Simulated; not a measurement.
# Hg2SrRu2, LDA: a self-consistent calculation at fixed positions

Program: an electronic-structure code (development build), plane waves with its own PAW datasets. The cell is a known structure type with other elements put in, then strained and with its atoms displaced. It was generated, and needn't be a real material.

## Input

Lengths are in Å, energies in eV and positions fractional. Keys for the starting density, mixing and convergence are left out.

```yaml
crystal:
  lattice:
    - [-0.011959, 4.542161, -0.153261]
    - [4.436945, -0.011959, -0.026812]
    - [2.249506, 2.476676, -5.762256]
  atoms:
    - { symbol: Hg, position: [0.371497, 0.376467, 0.253065] }
    - { symbol: Hg, position: [0.635833, 0.631311, 0.747288] }
    - { symbol: Sr, position: [0.998733, 0.001288, 0.004939] }
    - { symbol: Ru, position: [0.747275, 0.236953, 0.509], spin: 2, spin_axis: [-0.36383, -0.92867, -0.07211] }
    - { symbol: Ru, position: [0.253921, 0.738592, 0.507447], spin: 2, spin_axis: [-0.12947, -0.75824, 0.63899] }
kpoints:
  mp_grid: { grid: [5, 5, 3], shift: [0.0, 0.5, 0.5] }
magnetization:
  noncollinear: true
  spin_orbit: false
scf:
  occupations: { method: fermi_dirac, width: 0.0244 }
hamiltonian:
  pseudopotentials: { kind: paw }
  xc: lda
basis:
  ecutwfc: 420
```

## Result

- Free energy: -42002.9878 eV per cell, -8400.5976 eV per atom (its zero depends on the PAW datasets)
- Energy extrapolated to zero smearing: -42002.9828 eV per cell
- Valence electrons: 82
- k-points at the start of the run: 38
- Spin: spinor wavefunctions
- Total spin moment of the cell: about (-0.7, -2.3, 0.8) μB

Electrons near each atom are the smooth valence density's integral over a sphere (radii in Å: Hg 1.40, Sr 1.40, Ru 1.40). The spheres may overlap, only waves up to 11 Å⁻¹ are summed, and the values aren't ionic charges. The spin moments are the program's own, under a smooth weight round each atom that overlaps its neighbours', so an atom can show some of a neighbour's spin and they needn't add up to the total.

| Atom | Electrons | Spin moment (x, y, z), μB |
|---|---|---|
| Hg 1 | 18.83 | -0.01, -0.05, 0.02 |
| Hg 2 | 18.89 | -0.02, -0.06, 0.02 |
| Sr 3 | 7.99 | 0.00, 0.01, 0.00 |
| Ru 4 | 14.98 | -0.26, -0.89, 0.30 |
| Ru 5 | 14.97 | -0.26, -0.89, 0.30 |

Long-wave Fourier components of the smooth valence density, as its integral over the cell times exp(-iG·r), in electrons:

| h k l | d, Å | Re | Im |
|---|---|---|---|
| 0 0 1 | 5.662 | -20.5 | 1.19 |
| 1 0 1 | 4.316 | -15.9 | 0.38 |
| 0 1 1 | 4.149 | -15.4 | 0.31 |
| 0 1 0 | 4.113 | -15.0 | 0.47 |
| 1 0 0 | 4.109 | -14.9 | 0.52 |
| 1 -1 0 | 3.180 | 10.8 | 1.76 |
| 1 1 1 | 3.161 | 10.6 | -1.85 |
| 1 0 2 | 3.007 | 21.9 | -0.66 |
| 0 1 2 | 2.893 | 21.7 | -0.76 |
| 0 1 -1 | 2.857 | 21.5 | -0.33 |
| 1 1 2 | 2.832 | 23.1 | -0.85 |
| 0 0 2 | 2.831 | -1.45 | -2.09 |
| 1 -1 1 | 2.822 | 22.6 | -2.47 |
| 1 0 -1 | 2.804 | 22.2 | -0.20 |

This state isn't known to be the ground state.
